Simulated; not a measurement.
# Cr2Tm2P2, PBE: a self-consistent calculation at fixed positions

Program: an electronic-structure code (development build), plane waves with its own PAW datasets. The cell is a known structure type with other elements put in, at an estimated volume. It was generated, and needn't be a real material.

## Input

Lengths are in Å, energies in eV and positions fractional. Keys for the starting density, mixing and convergence are left out.

```yaml
crystal:
  lattice:
    - [4.08154531, 0.0, 0.0]
    - [0.0, 4.08154531, 0.0]
    - [0.0, 0.0, 6.66029464]
  atoms:
    - { symbol: Cr, position: [0.0, 0.0, 0.0], spin: 3.0 }
    - { symbol: Cr, position: [0.5, 0.5, 0.0], spin: -3.0 }
    - { symbol: Tm, position: [0.5, 0.0, 0.76], spin: 2.0 }
    - { symbol: Tm, position: [0.0, 0.5, 0.24], spin: -2.0 }
    - { symbol: P, position: [0.5, 0.0, 0.24], spin: 0.0 }
    - { symbol: P, position: [0.0, 0.5, 0.76], spin: 0.0 }
kpoints:
  mp_grid: { grid: [5, 5, 3], shift: [0.0, 0.0, 0.5] }
magnetization:
  spin_polarized: true
scf:
  occupations: { method: cold, width: 0.0345 }
hamiltonian:
  pseudopotentials: { kind: paw }
  xc: pbe
basis:
  ecutwfc: 420
```

## Result

- Free energy: -34091.3036 eV per cell, -5681.8839 eV per atom (its zero depends on the PAW datasets)
- Energy extrapolated to zero smearing: -34091.3059 eV per cell
- Valence electrons: 84
- k-points at the start of the run: 38 (the crystal's symmetry wasn't imposed)
- Spin: collinear
- Total spin moment of the cell: about 0.0 μB

Electrons near each atom are the smooth valence density's integral over a sphere (radii in Å: Cr 1.40, Tm 1.40, P 1.39). The spheres may overlap, only waves up to 11 Å⁻¹ are summed, and the values aren't ionic charges. The spin moments are the program's own, from other spheres that don't overlap.

| Atom | Electrons | Spin moment, μB |
|---|---|---|
| Cr 1 | 13.76 | 2.45 |
| Cr 2 | 13.76 | -2.45 |
| Tm 3 | 21.22 | 1.22 |
| Tm 4 | 21.22 | -1.22 |
| P 5 | 4.60 | 0.00 |
| P 6 | 4.60 | 0.00 |

Long-wave Fourier components of the smooth valence density, as its integral over the cell times exp(-iG·r), in electrons:

| h k l | d, Å | Re | Im |
|---|---|---|---|
| 0 0 1 | 6.660 | 28.8 | 0.00 |
| 0 1 1 | 3.480 | 0.00 | 29.3 |
| 0 1 -1 | 3.480 | 0.00 | -29.3 |
| 1 0 1 | 3.480 | 0.00 | -29.3 |
| 1 0 -1 | 3.480 | 0.00 | 29.3 |
| 0 0 2 | 3.330 | -17.4 | 0.00 |
| 1 1 0 | 2.886 | -15.7 | -0.01 |
| 1 -1 0 | 2.886 | -15.7 | 0.01 |
| 1 1 1 | 2.648 | 15.2 | 0.00 |
| 1 1 -1 | 2.648 | 15.2 | 0.00 |
| 1 -1 1 | 2.648 | 15.2 | 0.00 |
| 1 -1 -1 | 2.648 | 15.2 | 0.00 |
| 0 1 2 | 2.580 | 0.00 | 3.44 |
| 0 1 -2 | 2.580 | 0.00 | -3.44 |

This state isn't known to be the ground state. An open f shell has many self-consistent states, and a run often ends in a higher one.
